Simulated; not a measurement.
# P4W2, HSE06: a self-consistent calculation at fixed positions

Program: an electronic-structure code (development build), plane waves with its own PAW datasets. The cell is strained, with displaced atoms. It was generated, and needn't be a real material.

## Input

Lengths are in Å, energies in eV and positions fractional. Keys for the starting density, mixing and convergence are left out.

```yaml
crystal:
  lattice:
    - [-0.063822, 3.153909, 0.018229]
    - [4.280843, -1.662574, 0.050873]
    - [-0.712262, 1.551374, -6.481071]
  atoms:
    - { symbol: P, position: [0.151255, 0.303756, 0.017152], spin: 0.0 }
    - { symbol: P, position: [0.851749, 0.748898, 0.028976], spin: 0.0 }
    - { symbol: P, position: [0.665579, 0.839716, 0.590415], spin: 0.0 }
    - { symbol: P, position: [0.426655, 0.2126, 0.363117], spin: 0.0 }
    - { symbol: W, position: [0.815772, 0.367477, 0.697548], spin: 1.0 }
    - { symbol: W, position: [0.139345, 0.6027, 0.287643], spin: 1.0 }
kpoints:
  mp_grid: { grid: [4, 3, 2], shift: [0, 0, 0] }
magnetization:
  spin_polarized: true
scf:
  occupations: { method: fermi_dirac }
hamiltonian:
  pseudopotentials: { kind: paw }
  xc: hse06
basis:
  ecutwfc: 420
```

## Result

The hybrid ran on the mesh above. Its free energy and density were then corrected to a 6×4×3 mesh, by adding the change that a PBE run showed between the two meshes.

- Free energy: -23795.7109 eV per cell, -3965.9518 eV per atom (its zero depends on the PAW datasets)
- Valence electrons: 48
- k-points at the start of the run: 14
- Spin: collinear, with every site's spin moment under 0.01 μB

Electrons near each atom are the smooth valence density's integral over a sphere (radii in Å: P 1.39, W 1.40). The spheres may overlap, only waves up to 11 Å⁻¹ are summed, and the values aren't ionic charges.

| Atom | Electrons |
|---|---|
| P 1 | 5.46 |
| P 2 | 5.00 |
| P 3 | 4.89 |
| P 4 | 5.04 |
| W 5 | 12.59 |
| W 6 | 13.33 |

Long-wave Fourier components of the smooth valence density, as its integral over the cell times exp(-iG·r), in electrons:

| h k l | d, Å | Re | Im |
|---|---|---|---|
| 0 0 1 | 6.480 | -4.78 | -2.33 |
| 0 1 0 | 4.217 | -13.3 | -1.58 |
| 0 1 -1 | 3.743 | -7.55 | -0.93 |
| 0 1 1 | 3.357 | 9.45 | 2.36 |
| 0 0 2 | 3.240 | -9.07 | -2.27 |
| 1 -1 1 | 2.936 | 6.96 | 0.77 |
| 1 -1 0 | 2.897 | -10.3 | -0.39 |
| 1 0 0 | 2.874 | 6.99 | 1.63 |
| 1 0 1 | 2.811 | -10.7 | -2.88 |
| 0 1 -2 | 2.730 | 10.0 | 0.92 |
| 1 -1 2 | 2.496 | 11.1 | 1.21 |
| 1 0 -1 | 2.476 | 10.6 | 0.06 |
| 0 1 2 | 2.433 | 4.60 | 0.82 |
| 1 -1 -1 | 2.426 | 1.94 | 0.18 |

This state isn't known to be the ground state.
